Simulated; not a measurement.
# Cr4Ir2, a composed functional: a self-consistent calculation at fixed positions

Program: an electronic-structure code (development build), plane waves with its own PAW datasets. The cell is a known structure type with other elements put in, at an estimated volume. It was generated, and needn't be a real material.

## Input

Lengths are in Å, energies in eV and positions fractional. Keys for the starting density, mixing and convergence are left out.

```yaml
crystal:
  lattice:
    - [3.448872, 0.0, 0.0]
    - [0.0, 3.448872, 0.0]
    - [0.0, 0.0, 6.090419]
  atoms:
    - { symbol: Cr, position: [0.0, 0.0, 0.0] }
    - { symbol: Cr, position: [0.5, 0.5, 0.0] }
    - { symbol: Cr, position: [0.5, 0.0, 0.675] }
    - { symbol: Cr, position: [0.0, 0.5, 0.325] }
    - { symbol: Ir, position: [0.5, 0.0, 0.275] }
    - { symbol: Ir, position: [0.0, 0.5, 0.725] }
kpoints:
  mp_grid: { grid: [3, 3, 2], shift: [0, 0, 0] }
magnetization:
  spin_polarized: false
scf:
  occupations: { method: fermi_dirac }
hamiltonian:
  pseudopotentials: { kind: paw }
  xc: { exchange: pbesol, correlation: pbesol, exx: { coeff: 0.443 } }
basis:
  ecutwfc: 420
```

## Result

The hybrid ran on the mesh above. Its free energy and density were then corrected to a 5×5×3 mesh, by adding the change that a PBEsol run showed between the two meshes.

- Free energy: -37166.3544 eV per cell, -6194.3924 eV per atom (its zero depends on the PAW datasets)
- Valence electrons: 90
- k-points at the start of the run: 6
- Spin: not polarised

Electrons near each atom are the smooth valence density's integral over a sphere (radii in Å: Cr 1.40, Ir 1.40). The spheres may overlap, only waves up to 11 Å⁻¹ are summed, and the values aren't ionic charges.

| Atom | Electrons |
|---|---|
| Cr 1 | 14.62 |
| Cr 2 | 14.62 |
| Cr 3 | 14.04 |
| Cr 4 | 14.04 |
| Ir 5 | 16.72 |
| Ir 6 | 16.72 |

Long-wave Fourier components of the smooth valence density, as its integral over the cell times exp(-iG·r), in electrons:

| h k l | d, Å | Re | Im |
|---|---|---|---|
| 0 0 1 | 6.090 | 9.15 | 0.00 |
| 0 0 2 | 3.045 | -11.2 | 0.00 |
| 0 1 1 | 3.001 | 0.00 | -2.98 |
| 0 1 -1 | 3.001 | 0.00 | 2.98 |
| 1 0 1 | 3.001 | 0.00 | 2.98 |
| 1 0 -1 | 3.001 | 0.00 | -2.98 |
| 1 1 0 | 2.439 | -15.5 | 0.00 |
| 1 -1 0 | 2.439 | -15.5 | 0.00 |
| 0 1 2 | 2.283 | 0.00 | -7.70 |
| 0 1 -2 | 2.283 | 0.00 | 7.70 |
| 1 0 2 | 2.283 | 0.00 | 7.70 |
| 1 0 -2 | 2.283 | 0.00 | -7.70 |
| 1 1 1 | 2.264 | 23.7 | 0.00 |
| 1 1 -1 | 2.264 | 23.7 | 0.00 |

This state isn't known to be the ground state.
